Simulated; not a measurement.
# O6Cr2, r2SCAN with spin-orbit coupling: a self-consistent calculation at fixed positions

Program: an electronic-structure code (development build), plane waves with its own PAW datasets. The cell matches entry 1535017 of the Crystallography Open Database, at 1.000 times its volume per atom.

## Input

Lengths are in Å, energies in eV and positions fractional. Keys for the starting density, mixing and convergence are left out.

```yaml
crystal:
  lattice:
    - [2.3945, 4.2785, 0.0]
    - [2.3945, -4.2785, 0.0]
    - [0.0, 0.0, -5.743]
  atoms:
    - { symbol: O, position: [0.142, 0.458, 0.75] }
    - { symbol: O, position: [0.458, 0.142, 0.25] }
    - { symbol: Cr, position: [0.9, 0.1, 0.75], spin: 3, spin_axis: [0.0, 0.0, -1.0] }
    - { symbol: Cr, position: [0.1, 0.9, 0.25], spin: 3, spin_axis: [0.0, 0.0, -1.0] }
    - { symbol: O, position: [0.883, 0.883, 0.0] }
    - { symbol: O, position: [0.883, 0.883, 0.5] }
    - { symbol: O, position: [0.658, 0.208, 0.75] }
    - { symbol: O, position: [0.208, 0.658, 0.25] }
kpoints:
  mp_grid: { grid: [4, 4, 3], shift: [0.5, 0.5, 0.0] }
magnetization:
  noncollinear: true
  spin_orbit: true
scf:
  occupations: { method: fermi_dirac, width: 0.0435 }
hamiltonian:
  pseudopotentials: { kind: paw_fr }
  xc: r2scan
basis:
  ecutwfc: 500
```

## Result

- Free energy: -10169.2023 eV per cell, -1271.1503 eV per atom (its zero depends on the PAW datasets)
- Energy extrapolated to zero smearing: -10169.2023 eV per cell
- Valence electrons: 64
- k-points at the start of the run: 20
- Spin: spinor wavefunctions, with every site's spin moment under 0.01 μB

Electrons near each atom are the smooth valence density's integral over a sphere (radii in Å: O 0.95, Cr 1.40). The spheres may overlap, only waves up to 11 Å⁻¹ are summed, and the values aren't ionic charges.

| Atom | Electrons |
|---|---|
| O 1 | 5.78 |
| O 2 | 5.78 |
| Cr 3 | 17.02 |
| Cr 4 | 17.02 |
| O 5 | 5.76 |
| O 6 | 5.76 |
| O 7 | 5.76 |
| O 8 | 5.76 |

Long-wave Fourier components of the smooth valence density, as its integral over the cell times exp(-iG·r), in electrons:

| h k l | d, Å | Re | Im |
|---|---|---|---|
| 1 -1 0 | 4.279 | 3.12 | 0.00 |
| 0 1 0 | 4.179 | 21.9 | 0.95 |
| 1 0 0 | 4.179 | 21.9 | 0.95 |
| 1 -1 1 | 3.431 | -24.5 | 0.00 |
| 1 -1 -1 | 3.431 | 24.5 | 0.00 |
| 0 1 1 | 3.379 | 17.6 | -3.73 |
| 0 1 -1 | 3.379 | -17.6 | 3.73 |
| 1 0 1 | 3.379 | -17.6 | 3.73 |
| 1 0 -1 | 3.379 | 17.6 | -3.73 |
| 0 0 2 | 2.872 | -26.2 | 0.00 |
| 1 -2 0 | 2.451 | 5.97 | -13.5 |
| 2 -1 0 | 2.451 | 5.97 | 13.5 |
| 1 1 0 | 2.394 | 15.2 | 17.2 |
| 1 -1 2 | 2.384 | 12.8 | 0.00 |

This state isn't known to be the ground state.
